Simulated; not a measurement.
# HgI4S2, a composed functional: a self-consistent calculation at fixed positions

Program: an electronic-structure code (development build), plane waves with its own PAW datasets. The system is an isolated atom, molecule or cluster in a periodic box.

## Input

Lengths are in Å, energies in eV and positions fractional. Keys for the starting density, mixing and convergence are left out.

```yaml
crystal:
  lattice:
    - [13.883183, 0.0, 0.0]
    - [0.0, 13.883183, 0.0]
    - [0.0, 0.0, 13.883183]
  atoms:
    - { symbol: Hg, position: [0.5, 0.5, 0.5] }
    - { symbol: I, position: [0.318605909, 0.334017755, 0.480964677] }
    - { symbol: I, position: [0.681394091, 0.334017755, 0.519035323] }
    - { symbol: S, position: [0.487810317, 0.5, 0.669249764] }
    - { symbol: S, position: [0.512189683, 0.5, 0.330750236] }
    - { symbol: I, position: [0.318605909, 0.665982245, 0.480964677] }
    - { symbol: I, position: [0.681394091, 0.665982245, 0.519035323] }
kpoints:
  mp_grid: { grid: [1, 1, 1], shift: [0.0, 0.0, 0.0] }
magnetization:
  spin_polarized: false
scf:
  occupations: { method: cold, width: 0.0718 }
  lower_state_search: "off"
hamiltonian:
  pseudopotentials: { kind: paw }
  xc: { exchange: slater, correlation: lda }
basis:
  ecutwfc: 420
```

## Result

- Free energy: -44675.3335 eV per cell, -6382.1905 eV per atom (its zero depends on the PAW datasets)
- Energy extrapolated to zero smearing: -44675.3339 eV per cell
- Valence electrons: 100
- k-points at the start of the run: 1
- Spin: not polarised

Electrons near each atom are the smooth valence density's integral over a sphere (radii in Å: Hg 1.40, I 1.40, S 1.32). The spheres may overlap, only waves up to 11 Å⁻¹ are summed, and the values aren't ionic charges.

| Atom | Electrons |
|---|---|
| Hg 1 | 18.58 |
| I 2 | 14.90 |
| I 3 | 14.90 |
| S 4 | 4.92 |
| S 5 | 4.92 |
| I 6 | 14.90 |
| I 7 | 14.90 |

Long-wave Fourier components of the smooth valence density, as its integral over the cell times exp(-iG·r), in electrons:

| h k l | d, Å | Re | Im |
|---|---|---|---|
| 0 0 1 | 13.883 | -90.6 | 0.00 |
| 0 1 0 | 13.883 | -64.2 | 0.00 |
| 1 0 0 | 13.883 | -58.5 | 0.00 |
| 0 1 1 | 9.817 | 56.4 | 0.00 |
| 0 1 -1 | 9.817 | 56.4 | 0.00 |
| 1 0 1 | 9.817 | 44.7 | 0.00 |
| 1 0 -1 | 9.817 | 57.2 | 0.00 |
| 1 1 0 | 9.817 | 43.4 | 0.00 |
| 1 -1 0 | 9.817 | 43.4 | 0.00 |
| 1 1 1 | 8.015 | -33.9 | 0.00 |
| 1 1 -1 | 8.015 | -39.3 | 0.00 |
| 1 -1 1 | 8.015 | -33.9 | 0.00 |
| 1 -1 -1 | 8.015 | -39.3 | 0.00 |
| 0 0 2 | 6.942 | 71.5 | 0.00 |

This state isn't known to be the ground state.
